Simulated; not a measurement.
# Mg2Bi4O8, a composed functional: a self-consistent calculation at fixed positions

Program: an electronic-structure code (development build), plane waves with its own PAW datasets. The cell is a known structure type with other elements put in, at an estimated volume, with no exact symmetry. It was generated, and needn't be a real material.

## Input

Lengths are in Å, energies in eV and positions fractional. Keys for the starting density, mixing and convergence are left out.

```yaml
crystal:
  lattice:
    - [-0.04612984, 4.79917846, 4.85317048]
    - [4.49058954, 0.09958514, 4.7074555]
    - [4.46929722, 4.63217116, 0.12087746]
  atoms:
    - { symbol: Mg, position: [0.112129, 0.122239, 0.125042] }
    - { symbol: Mg, position: [0.884144, 0.880576, 0.878059] }
    - { symbol: Bi, position: [0.527321, 0.492957, 0.498542] }
    - { symbol: Bi, position: [0.972067, 0.508683, 0.502288] }
    - { symbol: Bi, position: [0.495653, 0.49049, 0.99661] }
    - { symbol: Bi, position: [0.469552, 0.047448, 0.478985] }
    - { symbol: O, position: [0.283934, 0.261385, 0.247827] }
    - { symbol: O, position: [0.275691, 0.786297, 0.727926] }
    - { symbol: O, position: [0.267354, 0.224956, 0.735395] }
    - { symbol: O, position: [0.747327, 0.301871, 0.728372] }
    - { symbol: O, position: [0.673447, 0.327882, 0.280001] }
    - { symbol: O, position: [0.6876, 0.793734, 0.750964] }
    - { symbol: O, position: [0.221637, 0.745846, 0.266245] }
    - { symbol: O, position: [0.732408, 0.691301, 0.339233] }
kpoints:
  mp_grid: { grid: [4, 4, 4], shift: [0.0, 0.5, 0.5] }
magnetization:
  spin_polarized: false
scf:
  occupations: { method: gaussian, width: 0.0482 }
  lower_state_search: "off"
hamiltonian:
  pseudopotentials: { kind: paw }
  xc: { exchange: r2scan, correlation: pbe }
basis:
  ecutwfc: 500
```

## Result

- Free energy: -58028.3084 eV per cell, -4144.8792 eV per atom (its zero depends on the PAW datasets)
- Energy extrapolated to zero smearing: -58028.3084 eV per cell
- Valence electrons: 128
- k-points at the start of the run: 32
- Spin: not polarised

Electrons near each atom are the smooth valence density's integral over a sphere (radii in Å: Mg 1.40, Bi 1.40, O 0.95). The spheres may overlap, only waves up to 11 Å⁻¹ are summed, and the values aren't ionic charges.

| Atom | Electrons |
|---|---|
| Mg 1 | 9.07 |
| Mg 2 | 8.77 |
| Bi 3 | 13.82 |
| Bi 4 | 13.26 |
| Bi 5 | 13.07 |
| Bi 6 | 13.42 |
| O 7 | 5.92 |
| O 8 | 5.77 |
| O 9 | 5.83 |
| O 10 | 5.95 |
| O 11 | 6.03 |
| O 12 | 5.69 |
| O 13 | 5.72 |
| O 14 | 6.01 |

Long-wave Fourier components of the smooth valence density, as its integral over the cell times exp(-iG·r), in electrons:

| h k l | d, Å | Re | Im |
|---|---|---|---|
| 1 0 0 | 5.476 | -17.9 | 0.60 |
| 1 1 1 | 5.403 | 18.0 | 3.70 |
| 0 1 0 | 5.259 | -14.7 | -3.62 |
| 0 0 1 | 5.226 | -17.6 | -0.28 |
| 1 1 0 | 4.714 | 1.69 | -5.07 |
| 1 0 1 | 4.660 | 0.51 | -3.82 |
| 0 1 1 | 4.503 | 1.90 | 5.13 |
| 2 1 1 | 3.412 | -16.5 | -4.59 |
| 1 0 -1 | 3.264 | 16.0 | -4.47 |
| 1 -1 0 | 3.262 | 16.5 | -14.5 |
| 1 2 1 | 3.248 | -13.4 | -6.24 |
| 0 1 -1 | 3.224 | 17.0 | -4.13 |
| 1 1 2 | 3.215 | -15.2 | -1.87 |
| 2 1 0 | 2.880 | -16.9 | 0.41 |

This state isn't known to be the ground state.
